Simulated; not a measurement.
# Bi2V6, r2SCAN with spin-orbit coupling: a self-consistent calculation at fixed positions

Program: an electronic-structure code (development build), plane waves with its own PAW datasets. The cell is a known structure type with other elements put in, then strained and with its atoms displaced. It was generated, and needn't be a real material.

## Input

Lengths are in Å, energies in eV and positions fractional. Keys for the starting density, mixing and convergence are left out.

```yaml
crystal:
  lattice:
    - [5.208902, 0.027954, 0.017222]
    - [0.027954, 5.17593, 0.012211]
    - [0.017222, 0.012211, 5.160949]
  atoms:
    - { symbol: Bi, position: [0.970153, 0.024145, 0.978063] }
    - { symbol: Bi, position: [0.493194, 0.498936, 0.505075] }
    - { symbol: V, position: [0.257989, 0.000463, 0.500001], spin: 2, spin_axis: [0.00334, 0.00237, 0.99999] }
    - { symbol: V, position: [0.533218, 0.796781, 0.991153], spin: 2, spin_axis: [0.00334, 0.00237, 0.99999] }
    - { symbol: V, position: [0.739968, 0.01256, 0.541738], spin: 2, spin_axis: [0.00334, 0.00237, 0.99999] }
    - { symbol: V, position: [0.502319, 0.244384, 0.008515], spin: 2, spin_axis: [0.00334, 0.00237, 0.99999] }
    - { symbol: V, position: [0.016506, 0.491291, 0.746536], spin: 2, spin_axis: [0.00334, 0.00237, 0.99999] }
    - { symbol: V, position: [0.000472, 0.499282, 0.258578], spin: 2, spin_axis: [0.00334, 0.00237, 0.99999] }
kpoints:
  mp_grid: { grid: [4, 4, 4], shift: [0.0, 0.0, 0.5] }
magnetization:
  noncollinear: true
  spin_orbit: true
scf:
  occupations: { method: fermi_dirac }
hamiltonian:
  pseudopotentials: { kind: paw_fr }
  xc: r2scan
basis:
  ecutwfc: 500
```

## Result

- Free energy: -42249.6080 eV per cell, -5281.2010 eV per atom (its zero depends on the PAW datasets)
- Energy extrapolated to zero smearing: -42249.5251 eV per cell
- Valence electrons: 108
- k-points at the start of the run: 64
- Spin: spinor wavefunctions
- Total spin moment of the cell: about (0.0, 0.0, 1.2) μB

Electrons near each atom are the smooth valence density's integral over a sphere (radii in Å: Bi 1.40, V 1.40). The spheres may overlap, only waves up to 11 Å⁻¹ are summed, and the values aren't ionic charges. The spin moments are the program's own, under a smooth weight round each atom that overlaps its neighbours', so an atom can show some of a neighbour's spin and they needn't add up to the total.

| Atom | Electrons | Spin moment (x, y, z), μB |
|---|---|---|
| Bi 1 | 13.28 | 0.00, 0.00, 0.00 |
| Bi 2 | 13.19 | 0.00, 0.00, 0.00 |
| V 3 | 12.09 | 0.00, 0.00, 1.72 |
| V 4 | 12.24 | 0.00, 0.01, 1.61 |
| V 5 | 12.24 | 0.00, 0.00, -1.39 |
| V 6 | 12.23 | 0.00, -0.01, -1.39 |
| V 7 | 12.16 | -0.01, 0.00, -1.59 |
| V 8 | 12.07 | 0.01, 0.00, 1.88 |

Long-wave Fourier components of the smooth valence density, as its integral over the cell times exp(-iG·r), in electrons:

| h k l | d, Å | Re | Im |
|---|---|---|---|
| 1 0 0 | 5.209 | -1.28 | 3.02 |
| 0 1 0 | 5.176 | 3.47 | -3.93 |
| 0 0 1 | 5.161 | -0.60 | 4.95 |
| 1 1 0 | 3.691 | -5.21 | 2.51 |
| 1 0 1 | 3.678 | -1.52 | 5.46 |
| 0 1 1 | 3.663 | 3.89 | 2.60 |
| 1 0 -1 | 3.654 | 2.15 | 3.85 |
| 1 -1 0 | 3.652 | -3.55 | 5.03 |
| 0 1 -1 | 3.646 | 4.19 | -4.63 |
| 1 1 1 | 3.014 | -5.15 | 2.39 |
| 1 1 -1 | 2.991 | -1.55 | 0.03 |
| 1 -1 1 | 2.983 | -4.19 | 3.64 |
| 1 -1 -1 | 2.979 | 5.20 | 1.60 |
| 2 0 0 | 2.604 | 27.3 | -2.10 |

This state isn't known to be the ground state.
